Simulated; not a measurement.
# O5LiK, PBE: a self-consistent calculation at fixed positions

Program: an electronic-structure code (development build), plane waves with its own PAW datasets. The system is an isolated atom, molecule or cluster in a periodic box.

## Input

Lengths are in Å, energies in eV and positions fractional. Keys for the starting density, mixing and convergence are left out.

```yaml
crystal:
  lattice:
    - [13.314055, 0.0, 0.0]
    - [0.0, 13.314055, 0.0]
    - [0.0, 0.0, 13.314055]
  atoms:
    - { symbol: O, position: [0.37204764, 0.33793792, 0.504903519] }
    - { symbol: O, position: [0.34486279, 0.622190022, 0.440678076] }
    - { symbol: Li, position: [0.557579845, 0.380970843, 0.343300578] }
    - { symbol: K, position: [0.5, 0.5, 0.5] }
    - { symbol: O, position: [0.670142244, 0.396413928, 0.440678076] }
    - { symbol: O, position: [0.486962517, 0.563714014, 0.682176403] }
    - { symbol: O, position: [0.697327094, 0.563714014, 0.504903519] }
kpoints:
  mp_grid: { grid: [1, 1, 1], shift: [0.0, 0.0, 0.0] }
magnetization:
  spin_polarized: false
scf:
  occupations: { method: fermi_dirac }
  lower_state_search: "off"
hamiltonian:
  pseudopotentials: { kind: paw }
  xc: pbe
basis:
  ecutwfc: 420
```

## Result

- Free energy: -4554.7984 eV per cell, -650.6855 eV per atom (its zero depends on the PAW datasets)
- Energy extrapolated to zero smearing: -4554.1765 eV per cell
- Valence electrons: 42
- k-points at the start of the run: 1
- Spin: not polarised

Electrons near each atom are the smooth valence density's integral over a sphere (radii in Å: O 0.95, Li 1.40, K 1.40). The spheres may overlap, only waves up to 11 Å⁻¹ are summed, and the values aren't ionic charges.

| Atom | Electrons |
|---|---|
| O 1 | 5.15 |
| O 2 | 5.12 |
| Li 3 | 2.43 |
| K 4 | 7.85 |
| O 5 | 5.22 |
| O 6 | 5.12 |
| O 7 | 5.08 |

Long-wave Fourier components of the smooth valence density, as its integral over the cell times exp(-iG·r), in electrons:

| h k l | d, Å | Re | Im |
|---|---|---|---|
| 0 0 1 | 13.314 | -35.7 | -0.45 |
| 0 1 0 | 13.314 | -33.6 | -1.58 |
| 1 0 0 | 13.314 | -29.0 | 2.02 |
| 0 1 1 | 9.415 | 25.2 | 1.77 |
| 0 1 -1 | 9.415 | 31.4 | 2.88 |
| 1 0 1 | 9.415 | 24.8 | -3.51 |
| 1 0 -1 | 9.415 | 22.3 | -0.29 |
| 1 1 0 | 9.415 | 25.2 | -2.41 |
| 1 -1 0 | 9.415 | 22.1 | -5.09 |
| 1 1 1 | 7.687 | -17.9 | 0.76 |
| 1 1 -1 | 7.687 | -21.6 | 2.27 |
| 1 -1 1 | 7.687 | -22.3 | 10.6 |
| 1 -1 -1 | 7.687 | -14.3 | 0.86 |
| 0 0 2 | 6.657 | 23.0 | 4.96 |

This state isn't known to be the ground state.
